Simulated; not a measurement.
# Li4Be2Si2O8, r2SCAN: a self-consistent calculation at fixed positions

Program: an electronic-structure code (development build), plane waves with its own PAW datasets. The cell is a slab in vacuum. It was generated, and needn't be a real material.

## Input

Lengths are in Å, energies in eV and positions fractional. Keys for the starting density, mixing and convergence are left out.

```yaml
crystal:
  lattice:
    - [4.88347, 0.0, 0.0]
    - [0.189763, -6.006961, 0.0]
    - [0.0, 0.0, 21.21881898]
  atoms:
    - { symbol: Li, position: [0.042863, 0.52568, 0.59305943] }
    - { symbol: Li, position: [0.511725, 0.039202, 0.51900576] }
    - { symbol: Li, position: [0.504569, 0.735044, 0.4005878] }
    - { symbol: Li, position: [0.011795, 0.214205, 0.48042267] }
    - { symbol: Be, position: [0.518188, 0.227665, 0.40155389] }
    - { symbol: Be, position: [0.037494, 0.7333, 0.48175499] }
    - { symbol: Si, position: [0.023697, 0.957993, 0.5994122] }
    - { symbol: Si, position: [0.530505, 0.472124, 0.51823127] }
    - { symbol: O, position: [0.384321, 0.996238, 0.59701031] }
    - { symbol: O, position: [0.886552, 0.513304, 0.52137774] }
    - { symbol: O, position: [0.447786, 0.419556, 0.59223724] }
    - { symbol: O, position: [0.951897, 0.920704, 0.52174154] }
    - { symbol: O, position: [0.429202, 0.226009, 0.47502144] }
    - { symbol: O, position: [0.923524, 0.729215, 0.40328478] }
    - { symbol: O, position: [0.850757, 0.202466, 0.40345778] }
    - { symbol: O, position: [0.36278, 0.687339, 0.47435771] }
kpoints:
  mp_grid: { grid: [4, 3, 1], shift: [0.5, 0.0, 0.0] }
magnetization:
  spin_polarized: false
scf:
  occupations: { method: fermi_dirac, width: 0.1242 }
  lower_state_search: "off"
hamiltonian:
  pseudopotentials: { kind: paw }
  xc: r2scan
efield:
  axis: 3
  dipole_correction: true
  amplitude: -0.113
basis:
  ecutwfc: 500
```

## Result

- Free energy: -6837.7700 eV per cell, -427.3606 eV per atom (its zero depends on the PAW datasets)
- Energy extrapolated to zero smearing: -6837.5872 eV per cell
- Valence electrons: 72
- k-points at the start of the run: 6
- Spin: not polarised

Electrons near each atom are the smooth valence density's integral over a sphere (radii in Å: Li 1.40, Be 1.31, Si 1.40, O 0.95). The spheres may overlap, only waves up to 11 Å⁻¹ are summed, and the values aren't ionic charges.

| Atom | Electrons |
|---|---|
| Li 1 | 3.55 |
| Li 2 | 5.12 |
| Li 3 | 3.35 |
| Li 4 | 3.68 |
| Be 5 | 2.71 |
| Be 6 | 4.64 |
| Si 7 | 4.07 |
| Si 8 | 5.45 |
| O 9 | 5.59 |
| O 10 | 5.84 |
| O 11 | 5.69 |
| O 12 | 5.91 |
| O 13 | 5.89 |
| O 14 | 5.43 |
| O 15 | 5.54 |
| O 16 | 5.85 |

Long-wave Fourier components of the smooth valence density, as its integral over the cell times exp(-iG·r), in electrons:

| h k l | d, Å | Re | Im |
|---|---|---|---|
| 0 0 1 | 21.219 | -64.6 | 0.93 |
| 0 0 2 | 10.609 | 45.4 | -1.43 |
| 0 0 3 | 7.073 | -22.2 | 1.36 |
| 0 1 0 | 6.007 | 0.02 | 0.60 |
| 0 1 1 | 5.780 | 1.64 | -0.20 |
| 0 1 -1 | 5.780 | -0.75 | -0.85 |
| 0 0 4 | 5.305 | 3.22 | -0.90 |
| 0 1 2 | 5.227 | -3.31 | 0.10 |
| 0 1 -2 | 5.227 | 0.36 | 0.62 |
| 1 0 0 | 4.881 | -0.09 | -0.10 |
| 1 0 1 | 4.757 | 6.18 | -3.98 |
| 1 0 -1 | 4.757 | -5.84 | 4.65 |
| 0 1 3 | 4.579 | 3.78 | -0.38 |
| 0 1 -3 | 4.579 | 0.72 | -0.01 |

This state isn't known to be the ground state.
